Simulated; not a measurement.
# Ag2Be4, a composed functional: a self-consistent calculation at fixed positions

Program: an electronic-structure code (development build), plane waves with its own PAW datasets. The cell matches entry 1509228 of the Crystallography Open Database, at 1.042 times its volume per atom.

## Input

Lengths are in Å, energies in eV and positions fractional. Keys for the starting density, mixing and convergence are left out.

```yaml
crystal:
  lattice:
    - [0.0, 3.186673, 3.186673]
    - [3.186673, 0.0, 3.186673]
    - [3.186673, 3.186673, 0.0]
  atoms:
    - { symbol: Ag, position: [0.0, 0.0, 0.0] }
    - { symbol: Ag, position: [0.25, 0.25, 0.25] }
    - { symbol: Be, position: [0.625, 0.625, 0.625] }
    - { symbol: Be, position: [0.125, 0.625, 0.625] }
    - { symbol: Be, position: [0.625, 0.625, 0.125] }
    - { symbol: Be, position: [0.625, 0.125, 0.625] }
kpoints:
  mp_grid: { grid: [3, 3, 3], shift: [0, 0, 0] }
magnetization:
  spin_polarized: false
scf:
  occupations: { method: fermi_dirac, width: 0.0437 }
hamiltonian:
  pseudopotentials: { kind: paw }
  xc: { exchange: pbesol, correlation: pbesol, exx: { coeff: 0.342 } }
basis:
  ecutwfc: 420
```

## Result

The hybrid ran on the mesh above. Its free energy and density were then corrected to a 5×5×5 mesh, by adding the change that a PBEsol run showed between the two meshes.

- Free energy: -15470.4667 eV per cell, -2578.4111 eV per atom (its zero depends on the PAW datasets)
- Valence electrons: 46
- k-points at the start of the run: 4
- Spin: not polarised

Electrons near each atom are the smooth valence density's integral over a sphere (radii in Å: Ag 1.40, Be 1.31). The spheres may overlap, only waves up to 11 Å⁻¹ are summed, and the values aren't ionic charges.

| Atom | Electrons |
|---|---|
| Ag 1 | 18.39 |
| Ag 2 | 18.39 |
| Be 3 | 2.10 |
| Be 4 | 2.10 |
| Be 5 | 2.10 |
| Be 6 | 2.10 |

Long-wave Fourier components of the smooth valence density, as its integral over the cell times exp(-iG·r), in electrons:

| h k l | d, Å | Re | Im |
|---|---|---|---|
| 0 1 0 | 3.680 | 13.0 | -13.0 |
| 1 0 0 | 3.680 | 13.0 | -13.0 |
| 0 0 1 | 3.680 | 13.0 | -13.0 |
| 1 1 1 | 3.680 | 13.0 | 13.0 |
| 1 -1 0 | 2.253 | 19.4 | 0.00 |
| 0 1 -1 | 2.253 | 19.4 | 0.00 |
| 1 0 -1 | 2.253 | 19.4 | 0.00 |
| 1 2 1 | 2.253 | 19.4 | 0.00 |
| 2 1 1 | 2.253 | 19.4 | 0.00 |
| 1 1 2 | 2.253 | 19.4 | 0.00 |
| 0 2 1 | 1.922 | 7.81 | 7.81 |
| 1 2 0 | 1.922 | 7.81 | 7.81 |
| 1 -1 1 | 1.922 | 7.81 | -7.81 |
| 1 -1 -1 | 1.922 | 7.81 | 7.81 |

This state isn't known to be the ground state.
